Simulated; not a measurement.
# Si3Nb4Ir4, r2SCAN: a self-consistent calculation at fixed positions

Program: an electronic-structure code (development build), plane waves with its own PAW datasets. The cell is a crystal's, with a point defect. It was generated, and needn't be a real material.

## Input

Lengths are in Å, energies in eV and positions fractional. Keys for the starting density, mixing and convergence are left out.

```yaml
crystal:
  lattice:
    - [6.397757, -0.04385, 0.065439]
    - [-0.025949, 3.861253, 0.006356]
    - [0.074259, 0.012189, 7.30682]
  atoms:
    - { symbol: Si, position: [0.735532, 0.2434, 0.376582] }
    - { symbol: Si, position: [0.229677, 0.242878, 0.128691] }
    - { symbol: Si, position: [0.265512, 0.746902, 0.6196] }
    - { symbol: Nb, position: [0.975444, 0.241069, 0.673513] }
    - { symbol: Nb, position: [0.5229, 0.75316, 0.169251] }
    - { symbol: Nb, position: [0.471416, 0.250101, 0.834253] }
    - { symbol: Nb, position: [0.030406, 0.746815, 0.324346] }
    - { symbol: Ir, position: [0.356965, 0.263463, 0.437896] }
    - { symbol: Ir, position: [0.147459, 0.748383, 0.936179] }
    - { symbol: Ir, position: [0.856748, 0.257969, 0.067288] }
    - { symbol: Ir, position: [0.648152, 0.74189, 0.559077] }
kpoints:
  mp_grid: { grid: [3, 5, 3], shift: [0.5, 0.0, 0.0] }
magnetization:
  spin_polarized: false
scf:
  occupations: { method: fermi_dirac }
  lower_state_search: "off"
hamiltonian:
  pseudopotentials: { kind: paw }
  xc: r2scan
basis:
  ecutwfc: 500
```

## Result

- Free energy: -67973.1312 eV per cell, -6179.3756 eV per atom (its zero depends on the PAW datasets)
- Energy extrapolated to zero smearing: -67972.9972 eV per cell
- Valence electrons: 132
- k-points at the start of the run: 23
- Spin: not polarised

Electrons near each atom are the smooth valence density's integral over a sphere (radii in Å: Si 1.40, Nb 1.40, Ir 1.40). The spheres may overlap, only waves up to 11 Å⁻¹ are summed, and the values aren't ionic charges.

| Atom | Electrons |
|---|---|
| Si 1 | 4.17 |
| Si 2 | 4.17 |
| Si 3 | 4.15 |
| Nb 4 | 11.15 |
| Nb 5 | 11.18 |
| Nb 6 | 11.13 |
| Nb 7 | 11.32 |
| Ir 8 | 16.37 |
| Ir 9 | 16.20 |
| Ir 10 | 16.08 |
| Ir 11 | 16.19 |

Long-wave Fourier components of the smooth valence density, as its integral over the cell times exp(-iG·r), in electrons:

| h k l | d, Å | Re | Im |
|---|---|---|---|
| 0 0 1 | 7.306 | -1.91 | -3.15 |
| 1 0 0 | 6.396 | -0.14 | -3.69 |
| 1 0 1 | 4.862 | 14.9 | -2.41 |
| 1 0 -1 | 4.764 | 10.9 | -2.21 |
| 0 1 0 | 3.861 | -1.80 | -1.74 |
| 0 0 2 | 3.653 | 15.3 | -1.65 |
| 0 1 1 | 3.419 | 7.28 | -0.52 |
| 0 1 -1 | 3.409 | -5.73 | -1.73 |
| 1 -1 0 | 3.326 | -0.89 | 0.21 |
| 1 1 0 | 3.286 | 2.11 | -0.06 |
| 1 0 2 | 3.200 | 22.4 | -0.89 |
| 2 0 0 | 3.198 | 12.4 | 0.07 |
| 1 0 -2 | 3.144 | -25.4 | 1.33 |
| 1 -1 1 | 3.035 | -25.9 | -0.16 |

This state isn't known to be the ground state.
